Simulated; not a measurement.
# Cu2C2Ni2O2, PBE +U: a self-consistent calculation at fixed positions

Program: an electronic-structure code (development build), plane waves with its own PAW datasets. The cell is a known structure type with other elements put in, at an estimated volume. It was generated, and needn't be a real material.

## Input

Lengths are in Å, energies in eV and positions fractional. Keys for the starting density, mixing and convergence are left out.

```yaml
crystal:
  lattice:
    - [3.46635776, 0.0, 0.0]
    - [0.0, 3.46635776, 0.0]
    - [0.0, 0.0, 7.84077625]
  atoms:
    - { symbol: Cu, position: [0.75, 0.25, 0.5], spin: 1.0 }
    - { symbol: Cu, position: [0.25, 0.75, 0.5], spin: -1.0 }
    - { symbol: C, position: [0.25, 0.25, 0.3442] }
    - { symbol: C, position: [0.75, 0.75, 0.6558] }
    - { symbol: Ni, position: [0.25, 0.75, 0.0], spin: 2.0 }
    - { symbol: Ni, position: [0.75, 0.25, 0.0], spin: -2.0 }
    - { symbol: O, position: [0.25, 0.25, 0.9256] }
    - { symbol: O, position: [0.75, 0.75, 0.0744] }
kpoints:
  mp_grid: { grid: [5, 5, 3], shift: [0.0, 0.0, 0.0] }
magnetization:
  spin_polarized: true
scf:
  occupations: { method: fermi_dirac, width: 0.0518 }
hamiltonian:
  pseudopotentials: { kind: paw }
  xc: pbe
  hubbard:
    projectors: all-electron-ortho-atomic
    sites:
      - { species: Cu, l: d, u_eff: 5.05 }
      - { species: Ni, l: d, u_eff: 6.33 }
basis:
  ecutwfc: 420
```

## Result

- Free energy: -26546.8891 eV per cell, -3318.3611 eV per atom (its zero depends on the PAW datasets)
- Energy extrapolated to zero smearing: -26546.8657 eV per cell
- Valence electrons: 94
- k-points at the start of the run: 38 (the crystal's symmetry wasn't imposed)
- Spin: collinear
- Total spin moment of the cell: about 0.3 μB

Electrons near each atom are the smooth valence density's integral over a sphere (radii in Å: Cu 1.40, C 1.06, Ni 1.38, O 0.95). The spheres may overlap, only waves up to 11 Å⁻¹ are summed, and the values aren't ionic charges. The spin moments are the program's own, from other spheres that don't overlap.

| Atom | Electrons | Spin moment, μB |
|---|---|---|
| Cu 1 | 18.98 | 0.02 |
| Cu 2 | 18.98 | 0.02 |
| C 3 | 3.32 | 0.07 |
| C 4 | 3.32 | 0.07 |
| Ni 5 | 18.90 | 1.53 |
| Ni 6 | 18.90 | -1.52 |
| O 7 | 5.91 | -0.01 |
| O 8 | 5.91 | 0.03 |

Long-wave Fourier components of the smooth valence density, as its integral over the cell times exp(-iG·r), in electrons:

| h k l | d, Å | Re | Im |
|---|---|---|---|
| 0 0 1 | 7.841 | 4.07 | 0.00 |
| 0 0 2 | 3.920 | 65.7 | 0.00 |
| 0 1 1 | 3.170 | 0.37 | 0.00 |
| 0 1 -1 | 3.170 | -0.37 | 0.00 |
| 1 0 1 | 3.170 | 0.33 | 0.00 |
| 1 0 -1 | 3.170 | -0.33 | 0.00 |
| 0 0 3 | 2.614 | 2.94 | 0.00 |
| 0 1 2 | 2.597 | 9.94 | 0.00 |
| 0 1 -2 | 2.597 | -9.94 | 0.00 |
| 1 0 2 | 2.597 | 9.87 | 0.00 |
| 1 0 -2 | 2.597 | -9.87 | 0.00 |
| 1 1 0 | 2.451 | 39.3 | 0.00 |
| 1 -1 0 | 2.451 | -39.3 | 0.00 |
| 1 1 1 | 2.339 | -6.79 | 0.00 |

This state isn't known to be the ground state.
